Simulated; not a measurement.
# Nd2As6K4, PBE: a self-consistent calculation at fixed positions

Program: an electronic-structure code (development build), plane waves with its own PAW datasets. The cell is a known structure type with other elements put in, then strained and with its atoms displaced. It was generated, and needn't be a real material.

## Input

Lengths are in Å, energies in eV and positions fractional. Keys for the starting density, mixing and convergence are left out.

```yaml
crystal:
  lattice:
    - [0.001509, -0.002537, 6.989705]
    - [6.973346, 0.003706, 0.001507]
    - [3.490103, 7.879321, -3.496959]
  atoms:
    - { symbol: Nd, position: [0.254031, 0.992916, 0.005344] }
    - { symbol: Nd, position: [0.745934, 0.000603, 0.001651] }
    - { symbol: As, position: [0.596947, 0.616393, 0.199338] }
    - { symbol: As, position: [0.409342, 0.375345, 0.797006] }
    - { symbol: As, position: [0.903478, 0.815408, 0.794806] }
    - { symbol: As, position: [0.103597, 0.182729, 0.205133] }
    - { symbol: As, position: [0.75851, 0.489177, 0.000866] }
    - { symbol: As, position: [0.232651, 0.49566, 0.001525] }
    - { symbol: K, position: [0.822419, 0.412623, 0.642295] }
    - { symbol: K, position: [0.172653, 0.599266, 0.350397] }
    - { symbol: K, position: [0.686504, 0.056396, 0.359309] }
    - { symbol: K, position: [0.323634, 0.937482, 0.649261] }
kpoints:
  mp_grid: { grid: [3, 3, 3], shift: [0.0, 0.5, 0.5] }
magnetization:
  spin_polarized: false
scf:
  occupations: { method: fermi_dirac }
  lower_state_search: "off"
hamiltonian:
  pseudopotentials: { kind: paw }
  xc: pbe
basis:
  ecutwfc: 420
```

## Result

- Free energy: -49950.7450 eV per cell, -4162.5621 eV per atom (its zero depends on the PAW datasets)
- Energy extrapolated to zero smearing: -49950.0248 eV per cell
- Valence electrons: 154
- k-points at the start of the run: 14
- Spin: not polarised

Electrons near each atom are the smooth valence density's integral over a sphere (radii in Å: Nd 1.40, As 1.40, K 1.40). The spheres may overlap, only waves up to 11 Å⁻¹ are summed, and the values aren't ionic charges.

| Atom | Electrons |
|---|---|
| Nd 1 | 11.58 |
| Nd 2 | 11.59 |
| As 3 | 13.92 |
| As 4 | 13.92 |
| As 5 | 13.92 |
| As 6 | 13.95 |
| As 7 | 13.75 |
| As 8 | 13.76 |
| K 9 | 7.84 |
| K 10 | 7.84 |
| K 11 | 7.84 |
| K 12 | 7.84 |

Long-wave Fourier components of the smooth valence density, as its integral over the cell times exp(-iG·r), in electrons:

| h k l | d, Å | Re | Im |
|---|---|---|---|
| 0 0 1 | 7.876 | 49.4 | -0.60 |
| 1 0 -1 | 6.391 | 1.69 | 0.23 |
| 1 0 0 | 6.387 | 1.50 | 0.34 |
| 0 1 1 | 6.379 | -11.7 | -0.90 |
| 0 1 0 | 6.374 | -11.4 | -0.53 |
| 1 1 0 | 4.938 | -0.44 | -0.01 |
| 1 -1 -1 | 4.936 | -5.62 | 0.09 |
| 1 0 -2 | 4.200 | 1.82 | 0.56 |
| 0 1 2 | 4.197 | -4.01 | -0.27 |
| 1 0 1 | 4.197 | -0.39 | -1.02 |
| 0 1 -1 | 4.192 | -5.41 | -0.92 |
| 1 -1 -2 | 4.185 | -29.2 | 2.29 |
| 1 1 1 | 4.184 | -27.0 | -0.46 |
| 1 1 -1 | 4.183 | 23.6 | -0.24 |

This state isn't known to be the ground state.
